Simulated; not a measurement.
# N4W4, PBE: a self-consistent calculation at fixed positions

Program: an electronic-structure code (development build), plane waves with its own PAW datasets. The cell is strained, with displaced atoms. It was generated, and needn't be a real material.

## Input

Lengths are in Å, energies in eV and positions fractional. Keys for the starting density, mixing and convergence are left out.

```yaml
crystal:
  lattice:
    - [4.256111, 0.006384, -0.023591]
    - [0.006384, 4.152998, 0.02602]
    - [-0.023591, 0.02602, 4.212079]
  atoms:
    - { symbol: "N", position: [0.471767, 0.018891, 0.022531] }
    - { symbol: "N", position: [0.008933, 0.998141, 0.46681] }
    - { symbol: "N", position: [0.000346, 0.545233, 0.011976] }
    - { symbol: "N", position: [0.489294, 0.493554, 0.466236] }
    - { symbol: W, position: [0.972216, 0.010681, 0.986201] }
    - { symbol: W, position: [0.993287, 0.524366, 0.48797] }
    - { symbol: W, position: [0.475304, 0.471003, 0.973755] }
    - { symbol: W, position: [0.456456, 0.048991, 0.507766] }
kpoints:
  mp_grid: { grid: [4, 4, 4], shift: [0.0, 0.0, 0.5] }
magnetization:
  spin_polarized: false
scf:
  occupations: { method: fermi_dirac }
  lower_state_search: "off"
hamiltonian:
  pseudopotentials: { kind: paw }
  xc: pbe
basis:
  ecutwfc: 420
```

## Result

- Free energy: -43070.9135 eV per cell, -5383.8642 eV per atom (its zero depends on the PAW datasets)
- Energy extrapolated to zero smearing: -43070.8523 eV per cell
- Valence electrons: 76
- k-points at the start of the run: 32
- Spin: not polarised

Electrons near each atom are the smooth valence density's integral over a sphere (radii in Å: N 1.02, W 1.40). The spheres may overlap, only waves up to 11 Å⁻¹ are summed, and the values aren't ionic charges.

| Atom | Electrons |
|---|---|
| N 1 | 5.39 |
| N 2 | 5.41 |
| N 3 | 5.37 |
| N 4 | 5.41 |
| W 5 | 13.36 |
| W 6 | 13.35 |
| W 7 | 13.44 |
| W 8 | 13.61 |

Long-wave Fourier components of the smooth valence density, as the integral over the cell of the density times exp(-iG·r), in electrons:

| h k l | d, Å | Re | Im |
|---|---|---|---|
| 1 0 0 | 4.256 | 0.41 | -3.34 |
| 0 0 1 | 4.212 | 0.00 | -0.30 |
| 0 1 0 | 4.153 | -0.08 | -3.43 |
| 1 0 -1 | 3.010 | -0.17 | 2.96 |
| 1 0 1 | 2.977 | -0.11 | 0.41 |
| 1 1 0 | 2.977 | -0.29 | 5.33 |
| 0 1 1 | 2.976 | 1.02 | 0.06 |
| 1 -1 0 | 2.968 | 1.42 | -6.01 |
| 0 1 -1 | 2.939 | 0.03 | -0.17 |
| 1 -1 -1 | 2.445 | 10.6 | 2.93 |
| 1 1 1 | 2.432 | 10.8 | 3.04 |
| 1 1 -1 | 2.430 | 11.3 | 1.19 |
| 1 -1 1 | 2.407 | 9.85 | 4.82 |
| 2 0 0 | 2.128 | 25.7 | 6.42 |

This state isn't known to be the ground state.
